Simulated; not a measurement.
# Se8Na8Cu8, a composed functional: a self-consistent calculation at fixed positions

Program: an electronic-structure code (development build), plane waves with its own PAW datasets. The cell is strained, with displaced atoms. It was generated, and needn't be a real material.

## Input

Lengths are in Å, energies in eV and positions fractional. Keys for the starting density, mixing and convergence are left out.

```yaml
crystal:
  lattice:
    - [4.273539, 0.002372, -7.070135]
    - [-0.052402, 8.085802, -0.034354]
    - [3.901924, -0.054773, 6.846731]
  atoms:
    - { symbol: Se, position: [0.264733, 0.147007, 0.983497] }
    - { symbol: Se, position: [0.248534, 0.62606, 0.974808] }
    - { symbol: Se, position: [0.766323, 0.119475, 0.489695] }
    - { symbol: Se, position: [0.766145, 0.63645, 0.491499] }
    - { symbol: Se, position: [0.252059, 0.36686, 0.500708] }
    - { symbol: Se, position: [0.253438, 0.878243, 0.518295] }
    - { symbol: Se, position: [0.734798, 0.366904, 0.005161] }
    - { symbol: Se, position: [0.729863, 0.881809, 0.023969] }
    - { symbol: Na, position: [0.033197, 0.137184, 0.195699] }
    - { symbol: Na, position: [0.03657, 0.621429, 0.19312] }
    - { symbol: Na, position: [0.56073, 0.129334, 0.715983] }
    - { symbol: Na, position: [0.566386, 0.632666, 0.736838] }
    - { symbol: Na, position: [0.457377, 0.369912, 0.300948] }
    - { symbol: Na, position: [0.446717, 0.864947, 0.294396] }
    - { symbol: Na, position: [0.947735, 0.379107, 0.806097] }
    - { symbol: Na, position: [0.929797, 0.885734, 0.781569] }
    - { symbol: Cu, position: [0.135834, 0.119642, 0.620572] }
    - { symbol: Cu, position: [0.113693, 0.610311, 0.622673] }
    - { symbol: Cu, position: [0.622732, 0.122143, 0.124973] }
    - { symbol: Cu, position: [0.627721, 0.645657, 0.132088] }
    - { symbol: Cu, position: [0.371214, 0.370209, 0.886025] }
    - { symbol: Cu, position: [0.379742, 0.866366, 0.859009] }
    - { symbol: Cu, position: [0.875512, 0.368646, 0.380002] }
    - { symbol: Cu, position: [0.862788, 0.872039, 0.350672] }
kpoints:
  mp_grid: { grid: [3, 3, 3], shift: [0.5, 0.5, 0.0] }
magnetization:
  spin_polarized: false
scf:
  occupations: { method: cold, width: 0.0415 }
  lower_state_search: "off"
hamiltonian:
  pseudopotentials: { kind: paw }
  xc: { exchange: slater, correlation: pbe }
basis:
  ecutwfc: 420
```

## Result

- Free energy: -106603.7342 eV per cell, -4441.8223 eV per atom (its zero depends on the PAW datasets)
- Energy extrapolated to zero smearing: -106603.7342 eV per cell
- Valence electrons: 352
- k-points at the start of the run: 14
- Spin: not polarised

Electrons near each atom are the smooth valence density's integral over a sphere (radii in Å: Se 1.40, Na 1.40, Cu 1.40). The spheres may overlap, only waves up to 11 Å⁻¹ are summed, and the values aren't ionic charges.

| Atom | Electrons |
|---|---|
| Se 1 | 15.07 |
| Se 2 | 15.05 |
| Se 3 | 15.03 |
| Se 4 | 15.07 |
| Se 5 | 14.96 |
| Se 6 | 15.02 |
| Se 7 | 15.02 |
| Se 8 | 15.23 |
| Na 9 | 8.35 |
| Na 10 | 8.33 |
| Na 11 | 8.36 |
| Na 12 | 8.32 |
| Na 13 | 8.35 |
| Na 14 | 8.32 |
| Na 15 | 8.34 |
| Na 16 | 8.33 |
| Cu 17 | 18.43 |
| Cu 18 | 18.41 |
| Cu 19 | 18.53 |
| Cu 20 | 18.51 |
| Cu 21 | 18.51 |
| Cu 22 | 18.48 |
| Cu 23 | 18.36 |
| Cu 24 | 18.62 |

Long-wave Fourier components of the smooth valence density, as the integral over the cell of the density times exp(-iG·r), in electrons:

| h k l | d, Å | Re | Im |
|---|---|---|---|
| 0 1 0 | 8.085 | 2.23 | -1.50 |
| 1 0 0 | 7.213 | -2.63 | 4.91 |
| 1 0 -1 | 6.951 | -123 | 2.92 |
| 0 0 1 | 6.880 | 2.58 | -0.15 |
| 1 -1 0 | 5.402 | 0.30 | 7.05 |
| 1 1 0 | 5.364 | -12.0 | 2.91 |
| 1 1 -1 | 5.294 | -4.36 | 3.77 |
| 0 1 -1 | 5.280 | -2.61 | 1.31 |
| 1 -1 -1 | 5.248 | -4.11 | 10.1 |
| 0 1 1 | 5.200 | -1.19 | -2.61 |
| 2 0 -1 | 4.127 | 2.40 | -5.38 |
| 1 0 1 | 4.083 | 2.78 | 0.85 |
| 0 2 0 | 4.043 | -11.7 | 1.14 |
| 1 0 -2 | 3.940 | -3.21 | -1.69 |

This state isn't known to be the ground state.
